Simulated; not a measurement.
# Sb24Co8Ni, BLYP: a self-consistent calculation at fixed positions

Program: an electronic-structure code (development build), plane waves with its own PAW datasets. The cell is a crystal's, with a point defect. It was generated, and needn't be a real material.

## Input

Lengths are in Å, energies in eV and positions fractional. Keys for the starting density, mixing and convergence are left out.

```yaml
crystal:
  lattice:
    - [-8.916258, -0.114669, 8.860178]
    - [4.740056, -4.837741, 4.769351]
    - [4.750337, 4.743634, 4.664963]
  atoms:
    - { symbol: Sb, position: [0.084466, 0.752564, 0.399965] }
    - { symbol: Sb, position: [0.579723, 0.237819, 0.91281] }
    - { symbol: Sb, position: [0.079934, 0.451316, 0.735303] }
    - { symbol: Sb, position: [0.574921, 0.903865, 0.277121] }
    - { symbol: Sb, position: [0.412146, 0.761108, 0.105792] }
    - { symbol: Sb, position: [0.929598, 0.260206, 0.568261] }
    - { symbol: Sb, position: [0.417759, 0.118365, 0.761449] }
    - { symbol: Sb, position: [0.931153, 0.594323, 0.270954] }
    - { symbol: Sb, position: [0.077457, 0.245137, 0.24995] }
    - { symbol: Sb, position: [0.59594, 0.746501, 0.729131] }
    - { symbol: Sb, position: [0.256195, 0.417967, 0.397566] }
    - { symbol: Sb, position: [0.755286, 0.936207, 0.928726] }
    - { symbol: Sb, position: [0.424488, 0.251719, 0.220603] }
    - { symbol: Sb, position: [0.904715, 0.781428, 0.753355] }
    - { symbol: Sb, position: [0.249232, 0.084154, 0.111126] }
    - { symbol: Sb, position: [0.729371, 0.573621, 0.601708] }
    - { symbol: Sb, position: [0.342275, 0.502417, 0.835549] }
    - { symbol: Sb, position: [0.835716, 0.019556, 0.330421] }
    - { symbol: Sb, position: [0.175663, 0.699822, 0.986527] }
    - { symbol: Sb, position: [0.679084, 0.164414, 0.511613] }
    - { symbol: Sb, position: [0.146743, 0.008948, 0.662852] }
    - { symbol: Sb, position: [0.679974, 0.483371, 0.19395] }
    - { symbol: Sb, position: [0.338511, 0.850205, 0.515689] }
    - { symbol: Sb, position: [0.837486, 0.335972, 0.993665] }
    - { symbol: Co, position: [0.97216, 0.025297, 0.498062] }
    - { symbol: Co, position: [0.521488, 0.508736, 0.015179] }
    - { symbol: Co, position: [0.255629, 0.238976, 0.771575] }
    - { symbol: Co, position: [0.734496, 0.750317, 0.216391] }
    - { symbol: Co, position: [0.252946, 0.75874, 0.244022] }
    - { symbol: Co, position: [0.753531, 0.28489, 0.750673] }
    - { symbol: Co, position: [0.99731, 0.502831, 0.993782] }
    - { symbol: Co, position: [0.487947, 0.993876, 0.483987] }
    - { symbol: Ni, position: [0.090778, 0.095112, 0.862511] }
kpoints:
  mp_grid: { grid: [2, 3, 3], shift: [0.0, 0.0, 0.0] }
magnetization:
  spin_polarized: false
scf:
  occupations: { method: fermi_dirac, width: 0.1135 }
  lower_state_search: "off"
hamiltonian:
  pseudopotentials: { kind: paw }
  xc: blyp
basis:
  ecutwfc: 420
```

## Result

- Free energy: -202945.4917 eV per cell, -6149.8634 eV per atom (its zero depends on the PAW datasets)
- Energy extrapolated to zero smearing: -202945.1629 eV per cell
- Valence electrons: 514
- k-points at the start of the run: 10
- Spin: not polarised

Electrons near each atom are the smooth valence density's integral over a sphere (radii in Å: Sb 1.40, Co 1.39, Ni 1.38). The spheres may overlap, only waves up to 11 Å⁻¹ are summed, and the values aren't ionic charges.

| Atom | Electrons |
|---|---|
| Sb 1 | 13.16 |
| Sb 2 | 13.17 |
| Sb 3 | 13.10 |
| Sb 4 | 13.22 |
| Sb 5 | 13.18 |
| Sb 6 | 13.24 |
| Sb 7 | 13.21 |
| Sb 8 | 13.12 |
| Sb 9 | 13.12 |
| Sb 10 | 13.14 |
| Sb 11 | 13.01 |
| Sb 12 | 13.13 |
| Sb 13 | 13.14 |
| Sb 14 | 13.09 |
| Sb 15 | 13.17 |
| Sb 16 | 13.23 |
| Sb 17 | 13.06 |
| Sb 18 | 13.25 |
| Sb 19 | 13.10 |
| Sb 20 | 13.08 |
| Sb 21 | 13.43 |
| Sb 22 | 13.22 |
| Sb 23 | 13.22 |
| Sb 24 | 13.20 |
| Co 25 | 17.38 |
| Co 26 | 16.74 |
| Co 27 | 16.91 |
| Co 28 | 16.86 |
| Co 29 | 17.08 |
| Co 30 | 17.05 |
| Co 31 | 16.76 |
| Co 32 | 17.12 |
| Ni 33 | 17.83 |

Long-wave Fourier components of the smooth valence density, as its integral over the cell times exp(-iG·r), in electrons:

| h k l | d, Å | Re | Im |
|---|---|---|---|
| 1 0 0 | 12.568 | 13.9 | -3.76 |
| 0 1 0 | 7.841 | 17.4 | -13.5 |
| 0 0 1 | 7.738 | 12.0 | 6.99 |
| 0 1 1 | 6.690 | -5.17 | -0.09 |
| 1 1 0 | 6.685 | -11.0 | -25.3 |
| 1 0 -1 | 6.642 | -17.4 | -22.7 |
| 1 -1 0 | 6.621 | -8.79 | -2.27 |
| 1 0 1 | 6.537 | -16.5 | 5.32 |
| 2 0 0 | 6.284 | -15.2 | -11.1 |
| 1 -1 -1 | 5.921 | 7.99 | -31.1 |
| 1 1 1 | 5.890 | 7.90 | 3.27 |
| 2 1 0 | 4.930 | 9.07 | -5.89 |
| 2 0 -1 | 4.921 | -16.5 | -11.2 |
| 2 -1 0 | 4.878 | 3.53 | 6.85 |

This state isn't known to be the ground state.
